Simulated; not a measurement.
# ScRh3, PBE +U with spin-orbit coupling: a self-consistent calculation at fixed positions

Program: an electronic-structure code (development build), plane waves with its own PAW datasets. The cell is strained, with displaced atoms. It was generated, and needn't be a real material.

## Input

Lengths are in Å, energies in eV and positions fractional. Keys for the starting density, mixing and convergence are left out.

```yaml
crystal:
  lattice:
    - [3.857397, -0.012653, -0.021247]
    - [-0.012653, 3.869364, 0.049393]
    - [-0.021247, 0.049393, 3.823963]
  atoms:
    - { symbol: Sc, position: [5.1e-05, 0.006386, 0.953664] }
    - { symbol: Rh, position: [0.057968, 0.515895, 0.507583], spin: 1, spin_axis: [-0.00556, 0.01292, 0.9999] }
    - { symbol: Rh, position: [0.514383, 0.022737, 0.454197], spin: 1, spin_axis: [-0.00556, 0.01292, 0.9999] }
    - { symbol: Rh, position: [0.464386, 0.42303, 0.948012], spin: 1, spin_axis: [-0.00556, 0.01292, 0.9999] }
kpoints:
  mp_grid: { grid: [5, 5, 5], shift: [0.5, 0.0, 0.5] }
magnetization:
  noncollinear: true
  spin_orbit: true
scf:
  occupations: { method: fermi_dirac, width: 0.0105 }
hamiltonian:
  pseudopotentials: { kind: paw_fr }
  xc: pbe
  hubbard:
    projectors: all-electron-ortho-atomic
    sites: [{ species: Rh, l: d, u_eff: 1.21 }]
basis:
  ecutwfc: 420
```

## Result

- Free energy: -21348.1011 eV per cell, -5337.0253 eV per atom (its zero depends on the PAW datasets)
- Energy extrapolated to zero smearing: -21348.1004 eV per cell
- Valence electrons: 62
- k-points at the start of the run: 125
- Spin: spinor wavefunctions, with every site's spin moment under 0.01 μB

Electrons near each atom are the smooth valence density's integral over a sphere (radii in Å: Sc 1.40, Rh 1.40). The spheres may overlap, only waves up to 11 Å⁻¹ are summed, and the values aren't ionic charges.

| Atom | Electrons |
|---|---|
| Sc 1 | 10.14 |
| Rh 2 | 16.63 |
| Rh 3 | 16.59 |
| Rh 4 | 16.75 |

Eigenvalues of the Hubbard occupation matrices (spin and orbital together):

- Rh 2 4d: 0.76 0.77 0.78 0.78 0.83 0.83 0.90 0.90 0.90 0.90
- Rh 3 4d: 0.77 0.77 0.79 0.79 0.82 0.82 0.89 0.89 0.91 0.91
- Rh 4 4d: 0.75 0.75 0.78 0.79 0.85 0.85 0.87 0.87 0.90 0.91

Long-wave Fourier components of the smooth valence density, as the integral over the cell of the density times exp(-iG·r), in electrons:

| h k l | d, Å | Re | Im |
|---|---|---|---|
| 0 1 0 | 3.868 | -3.66 | -6.81 |
| 1 0 0 | 3.857 | -5.52 | -6.22 |
| 0 0 1 | 3.823 | -5.54 | 3.27 |
| 0 1 1 | 2.755 | -1.14 | -8.66 |
| 1 -1 0 | 2.740 | -4.01 | -0.24 |
| 1 0 -1 | 2.730 | -4.43 | -1.27 |
| 1 1 0 | 2.723 | -5.06 | 12.8 |
| 1 0 1 | 2.700 | -2.17 | 2.37 |
| 0 1 -1 | 2.685 | -3.29 | 0.13 |
| 1 -1 -1 | 2.255 | 26.6 | -9.09 |
| 1 1 1 | 2.229 | 23.0 | 4.46 |
| 1 1 -1 | 2.207 | 25.2 | -5.56 |
| 1 -1 1 | 2.200 | 26.5 | 2.20 |
| 0 2 0 | 1.934 | 19.7 | 1.81 |

This state isn't known to be the ground state.
